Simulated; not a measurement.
# CsZn4Te3, PBE: a self-consistent calculation at fixed positions

Program: an electronic-structure code (development build), plane waves with its own PAW datasets. The cell is a known structure type with other elements put in, at an estimated volume. It was generated, and needn't be a real material.

## Input

Lengths are in Å, energies in eV and positions fractional. Keys for the starting density, mixing and convergence are left out.

```yaml
crystal:
  lattice:
    - [4.421048, 0.0, 0.0]
    - [0.0, 4.421048, 0.0]
    - [0.0, 0.0, 11.18354]
  atoms:
    - { symbol: Cs, position: [0.0, 0.0, 0.5] }
    - { symbol: Zn, position: [0.0, 0.5, 0.15487] }
    - { symbol: Zn, position: [0.5, 0.0, 0.15487] }
    - { symbol: Zn, position: [0.0, 0.5, 0.84513] }
    - { symbol: Zn, position: [0.5, 0.0, 0.84513] }
    - { symbol: Te, position: [0.5, 0.5, 0.28373] }
    - { symbol: Te, position: [0.5, 0.5, 0.71627] }
    - { symbol: Te, position: [0.0, 0.0, 0.0] }
kpoints:
  mp_grid: { grid: [4, 4, 2], shift: [0.5, 0.5, 0.5] }
magnetization:
  spin_polarized: false
scf:
  occupations: { method: fermi_dirac, width: 0.0313 }
  lower_state_search: "off"
hamiltonian:
  pseudopotentials: { kind: paw }
  xc: pbe
basis:
  ecutwfc: 420
```

## Result

- Free energy: -39887.1193 eV per cell, -4985.8899 eV per atom (its zero depends on the PAW datasets)
- Energy extrapolated to zero smearing: -39887.1022 eV per cell
- Valence electrons: 105
- k-points at the start of the run: 3
- Spin: not polarised

Electrons near each atom are the smooth valence density's integral over a sphere (radii in Å: Cs 1.40, Zn 1.40, Te 1.40). The spheres may overlap, only waves up to 11 Å⁻¹ are summed, and the values aren't ionic charges.

| Atom | Electrons |
|---|---|
| Cs 1 | 6.69 |
| Zn 2 | 11.29 |
| Zn 3 | 11.29 |
| Zn 4 | 11.29 |
| Zn 5 | 11.29 |
| Te 6 | 14.25 |
| Te 7 | 14.25 |
| Te 8 | 14.14 |

Long-wave Fourier components of the smooth valence density, as its integral over the cell times exp(-iG·r), in electrons:

| h k l | d, Å | Re | Im |
|---|---|---|---|
| 0 0 1 | 11.184 | 26.8 | 0.00 |
| 0 0 2 | 5.592 | -20.4 | 0.00 |
| 0 1 0 | 4.421 | -7.16 | 0.00 |
| 1 0 0 | 4.421 | -7.16 | 0.00 |
| 0 1 1 | 4.111 | 11.9 | 0.00 |
| 0 1 -1 | 4.111 | 11.9 | 0.00 |
| 1 0 1 | 4.111 | 11.9 | 0.00 |
| 1 0 -1 | 4.111 | 11.9 | 0.00 |
| 0 0 3 | 3.728 | -16.5 | 0.00 |
| 0 1 2 | 3.468 | 33.6 | 0.00 |
| 0 1 -2 | 3.468 | 33.6 | 0.00 |
| 1 0 2 | 3.468 | 33.6 | 0.00 |
| 1 0 -2 | 3.468 | 33.6 | 0.00 |
| 1 1 0 | 3.126 | -2.09 | 0.00 |

This state isn't known to be the ground state.
